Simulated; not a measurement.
# Rh4Se8, r2SCAN: a self-consistent calculation at fixed positions

Program: an electronic-structure code (development build), plane waves with its own PAW datasets. The cell is a known structure type with other elements put in, then strained and with its atoms displaced. It was generated, and needn't be a real material.

## Input

Lengths are in Å, energies in eV and positions fractional. Keys for the starting density, mixing and convergence are left out.

```yaml
crystal:
  lattice:
    - [5.980825, -0.028231, 0.000127]
    - [-0.028231, 5.990441, 0.0355]
    - [0.000127, 0.0355, 5.924326]
  atoms:
    - { symbol: Rh, position: [0.96029, 0.984052, 0.973037] }
    - { symbol: Rh, position: [0.52321, 0.043222, 0.482414] }
    - { symbol: Rh, position: [0.491875, 0.564865, 0.040974] }
    - { symbol: Rh, position: [0.997854, 0.488107, 0.539308] }
    - { symbol: Se, position: [0.377169, 0.383422, 0.330848] }
    - { symbol: Se, position: [0.144097, 0.604585, 0.870268] }
    - { symbol: Se, position: [0.897409, 0.107624, 0.631453] }
    - { symbol: Se, position: [0.665858, 0.862728, 0.121732] }
    - { symbol: Se, position: [0.604675, 0.596709, 0.592595] }
    - { symbol: Se, position: [0.900578, 0.334025, 0.106525] }
    - { symbol: Se, position: [0.167791, 0.887556, 0.404768] }
    - { symbol: Se, position: [0.399774, 0.122231, 0.906479] }
kpoints:
  mp_grid: { grid: [3, 3, 3], shift: [0.0, 0.0, 0.0] }
magnetization:
  spin_polarized: false
scf:
  occupations: { method: gaussian, width: 0.0824 }
  lower_state_search: "off"
hamiltonian:
  pseudopotentials: { kind: paw }
  xc: r2scan
basis:
  ecutwfc: 500
```

## Result

- Free energy: -69485.6617 eV per cell, -5790.4718 eV per atom (its zero depends on the PAW datasets)
- Energy extrapolated to zero smearing: -69485.6525 eV per cell
- Valence electrons: 196
- k-points at the start of the run: 14
- Spin: not polarised

Electrons near each atom are the smooth valence density's integral over a sphere (radii in Å: Rh 1.40, Se 1.40). The spheres may overlap, only waves up to 11 Å⁻¹ are summed, and the values aren't ionic charges.

| Atom | Electrons |
|---|---|
| Rh 1 | 17.00 |
| Rh 2 | 16.46 |
| Rh 3 | 16.96 |
| Rh 4 | 16.47 |
| Se 5 | 15.57 |
| Se 6 | 15.38 |
| Se 7 | 15.50 |
| Se 8 | 15.96 |
| Se 9 | 15.10 |
| Se 10 | 15.17 |
| Se 11 | 15.12 |
| Se 12 | 14.98 |

Long-wave Fourier components of the smooth valence density, as its integral over the cell times exp(-iG·r), in electrons:

| h k l | d, Å | Re | Im |
|---|---|---|---|
| 0 1 0 | 5.990 | 1.36 | -1.46 |
| 1 0 0 | 5.981 | -1.73 | 1.28 |
| 0 0 1 | 5.924 | 2.66 | -1.87 |
| 1 -1 0 | 4.252 | 2.76 | 14.5 |
| 0 1 1 | 4.237 | 0.80 | 4.79 |
| 1 1 0 | 4.212 | 4.91 | 3.94 |
| 1 0 1 | 4.209 | 0.30 | 17.6 |
| 1 0 -1 | 4.208 | 1.87 | -11.7 |
| 0 1 -1 | 4.187 | 2.45 | 2.69 |
| 1 -1 -1 | 3.468 | 12.8 | 22.0 |
| 1 1 1 | 3.447 | 4.64 | 6.87 |
| 1 -1 1 | 3.441 | 15.8 | 5.64 |
| 1 1 -1 | 3.419 | 8.23 | 3.51 |
| 0 2 0 | 2.995 | 42.6 | -10.0 |

This state isn't known to be the ground state.
